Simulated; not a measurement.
# Ba2O6W2, PBE: a self-consistent calculation at fixed positions

Program: an electronic-structure code (development build), plane waves with its own PAW datasets. The cell is a known structure type with other elements put in, at an estimated volume. It was generated, and needn't be a real material.

## Input

Lengths are in Å, energies in eV and positions fractional. Keys for the starting density, mixing and convergence are left out.

```yaml
crystal:
  lattice:
    - [5.845912, 0.0, 0.0]
    - [-2.922956, 5.062709, 0.0]
    - [0.0, 0.0, 4.93422]
  atoms:
    - { symbol: Ba, position: [0.3333, 0.6667, 0.75] }
    - { symbol: Ba, position: [0.6666, 0.3333, 0.25] }
    - { symbol: O, position: [0.158, 0.316, 0.25] }
    - { symbol: O, position: [0.842, 0.158, 0.75] }
    - { symbol: O, position: [0.684, 0.842, 0.25] }
    - { symbol: O, position: [0.842, 0.684, 0.75] }
    - { symbol: O, position: [0.158, 0.842, 0.25] }
    - { symbol: O, position: [0.316, 0.158, 0.75] }
    - { symbol: W, position: [0.0, 0.0, 0.0] }
    - { symbol: W, position: [0.0, 0.0, 0.5] }
kpoints:
  mp_grid: { grid: [4, 4, 4], shift: [0.0, 0.0, 0.5] }
magnetization:
  spin_polarized: false
scf:
  occupations: { method: fermi_dirac }
  lower_state_search: "off"
hamiltonian:
  pseudopotentials: { kind: paw }
  xc: pbe
basis:
  ecutwfc: 420
```

## Result

- Free energy: -36079.4406 eV per cell, -3607.9441 eV per atom (its zero depends on the PAW datasets)
- Energy extrapolated to zero smearing: -36079.2500 eV per cell
- Valence electrons: 84
- k-points at the start of the run: 14
- Spin: not polarised

Electrons near each atom are the smooth valence density's integral over a sphere (radii in Å: Ba 1.40, O 0.95, W 1.40). The spheres may overlap, only waves up to 11 Å⁻¹ are summed, and the values aren't ionic charges.

| Atom | Electrons |
|---|---|
| Ba 1 | 7.35 |
| Ba 2 | 7.35 |
| O 3 | 5.74 |
| O 4 | 5.74 |
| O 5 | 5.74 |
| O 6 | 5.74 |
| O 7 | 5.74 |
| O 8 | 5.74 |
| W 9 | 13.44 |
| W 10 | 13.44 |

Long-wave Fourier components of the smooth valence density, as its integral over the cell times exp(-iG·r), in electrons:

| h k l | d, Å | Re | Im |
|---|---|---|---|
| 0 1 0 | 5.063 | 22.6 | 0.00 |
| 1 0 0 | 5.063 | 22.6 | 0.00 |
| 1 -1 0 | 5.063 | 22.6 | 0.00 |
| 0 1 1 | 3.534 | -0.16 | 0.00 |
| 0 1 -1 | 3.534 | 0.16 | 0.00 |
| 1 0 1 | 3.534 | 0.16 | 0.00 |
| 1 0 -1 | 3.534 | -0.16 | 0.00 |
| 1 -1 1 | 3.534 | -0.16 | 0.00 |
| 1 -1 -1 | 3.534 | 0.16 | 0.00 |
| 1 1 0 | 2.923 | 12.2 | 0.00 |
| 1 -2 0 | 2.923 | 12.2 | 0.00 |
| 2 -1 0 | 2.923 | 12.2 | 0.00 |
| 0 2 0 | 2.531 | -2.16 | 0.00 |
| 2 0 0 | 2.531 | -2.15 | 0.00 |

This state isn't known to be the ground state.
